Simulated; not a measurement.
# BiNi2, revPBE: a self-consistent calculation at fixed positions

Program: an electronic-structure code (development build), plane waves with its own PAW datasets. The cell is a known structure type with other elements put in, then strained and with its atoms displaced. It was generated, and needn't be a real material.

## Input

Lengths are in Å, energies in eV and positions fractional. Keys for the starting density, mixing and convergence are left out.

```yaml
crystal:
  lattice:
    - [-0.023501, 4.108786, -0.088307]
    - [4.110354, -0.023501, -0.135919]
    - [2.208629, 2.149975, -5.087516]
  atoms:
    - { symbol: Bi, position: [0.005663, 0.949375, 0.060676] }
    - { symbol: Ni, position: [0.739292, 0.261233, 0.444531] }
    - { symbol: Ni, position: [0.154551, 0.715487, 0.557677] }
kpoints:
  mp_grid: { grid: [5, 5, 4], shift: [0.0, 0.0, 0.0] }
magnetization:
  spin_polarized: false
scf:
  occupations: { method: fermi_dirac }
  lower_state_search: "off"
hamiltonian:
  pseudopotentials: { kind: paw }
  xc: revpbe
basis:
  ecutwfc: 420
```

## Result

- Free energy: -24091.4194 eV per cell, -8030.4731 eV per atom (its zero depends on the PAW datasets)
- Energy extrapolated to zero smearing: -24091.3320 eV per cell
- Valence electrons: 51
- k-points at the start of the run: 51
- Spin: not polarised

Electrons near each atom are the smooth valence density's integral over a sphere (radii in Å: Bi 1.40, Ni 1.38). The spheres may overlap, only waves up to 11 Å⁻¹ are summed, and the values aren't ionic charges.

| Atom | Electrons |
|---|---|
| Bi 1 | 12.64 |
| Ni 2 | 17.07 |
| Ni 3 | 16.96 |

Long-wave Fourier components of the smooth valence density, as its integral over the cell times exp(-iG·r), in electrons:

| h k l | d, Å | Re | Im |
|---|---|---|---|
| 0 0 1 | 4.964 | -19.5 | -4.12 |
| 0 1 1 | 3.885 | 3.52 | -1.04 |
| 1 0 1 | 3.854 | 11.5 | -3.13 |
| 1 0 0 | 3.737 | 17.0 | 2.22 |
| 0 1 0 | 3.706 | 4.76 | 2.65 |
| 1 -1 0 | 2.922 | -18.5 | -9.49 |
| 1 1 1 | 2.883 | -17.0 | -11.1 |
| 0 1 2 | 2.664 | 19.8 | -2.06 |
| 1 0 2 | 2.633 | -5.66 | -8.25 |
| 1 1 2 | 2.581 | 27.9 | 6.17 |
| 1 -1 -1 | 2.536 | 27.7 | 5.93 |
| 1 0 -1 | 2.523 | -7.66 | -2.62 |
| 1 -1 1 | 2.500 | 27.8 | 1.85 |
| 0 1 -1 | 2.496 | 16.5 | 4.87 |

This state isn't known to be the ground state.
